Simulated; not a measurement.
# PbAuHo, r2SCAN: a self-consistent calculation at fixed positions

Program: an electronic-structure code (development build), plane waves with its own PAW datasets. The cell is strained, with displaced atoms. It was generated, and needn't be a real material.

## Input

Lengths are in Å, energies in eV and positions fractional. Keys for the starting density, mixing and convergence are left out.

```yaml
crystal:
  lattice:
    - [-0.009701, 3.298943, 3.262562]
    - [3.438969, -0.026099, 3.27896]
    - [3.493187, 3.369558, -0.080317]
  atoms:
    - { symbol: Pb, position: [0.998016, 0.006303, 0.002702] }
    - { symbol: Au, position: [0.262455, 0.253818, 0.260743] }
    - { symbol: Ho, position: [0.486624, 0.489848, 0.510726] }
kpoints:
  mp_grid: { grid: [5, 5, 5], shift: [0.5, 0.5, 0.5] }
magnetization:
  spin_polarized: true
scf:
  occupations: { method: fermi_dirac }
hamiltonian:
  pseudopotentials: { kind: paw }
  xc: r2scan
basis:
  ecutwfc: 500
```

## Result

- Free energy: -36418.6301 eV per cell, -12139.5434 eV per atom (its zero depends on the PAW datasets)
- Energy extrapolated to zero smearing: -36418.5946 eV per cell
- Valence electrons: 54
- k-points at the start of the run: 63
- Spin: collinear
- Total spin moment of the cell: about 3.8 μB

Electrons near each atom are the smooth valence density's integral over a sphere (radii in Å: Pb 1.40, Au 1.40, Ho 1.40). The spheres may overlap, only waves up to 11 Å⁻¹ are summed, and the values aren't ionic charges. The spin moments are the program's own, from other spheres that don't overlap.

| Atom | Electrons | Spin moment, μB |
|---|---|---|
| Pb 1 | 12.17 | -0.01 |
| Au 2 | 18.05 | -0.01 |
| Ho 3 | 18.82 | 3.79 |

Long-wave Fourier components of the smooth valence density, as its integral over the cell times exp(-iG·r), in electrons:

| h k l | d, Å | Re | Im |
|---|---|---|---|
| 0 0 1 | 3.976 | -7.12 | -13.4 |
| 0 1 0 | 3.893 | -6.49 | -15.5 |
| 1 0 0 | 3.865 | -7.23 | -15.3 |
| 1 1 1 | 3.849 | -3.73 | 12.2 |
| 0 1 1 | 3.470 | 10.2 | 0.68 |
| 1 0 1 | 3.346 | 10.1 | 2.08 |
| 1 1 0 | 3.309 | 9.75 | 3.18 |
| 1 1 2 | 2.424 | 26.1 | -2.42 |
| 1 0 -1 | 2.417 | 26.2 | 1.78 |
| 1 -1 0 | 2.394 | 26.1 | 0.03 |
| 0 1 -1 | 2.388 | 25.9 | 1.74 |
| 1 2 1 | 2.373 | 25.5 | -0.62 |
| 2 1 1 | 2.320 | 24.6 | -0.56 |
| 0 1 2 | 2.101 | -4.06 | 7.78 |

This state isn't known to be the ground state. An open f shell has many self-consistent states, and a run often ends in a higher one.
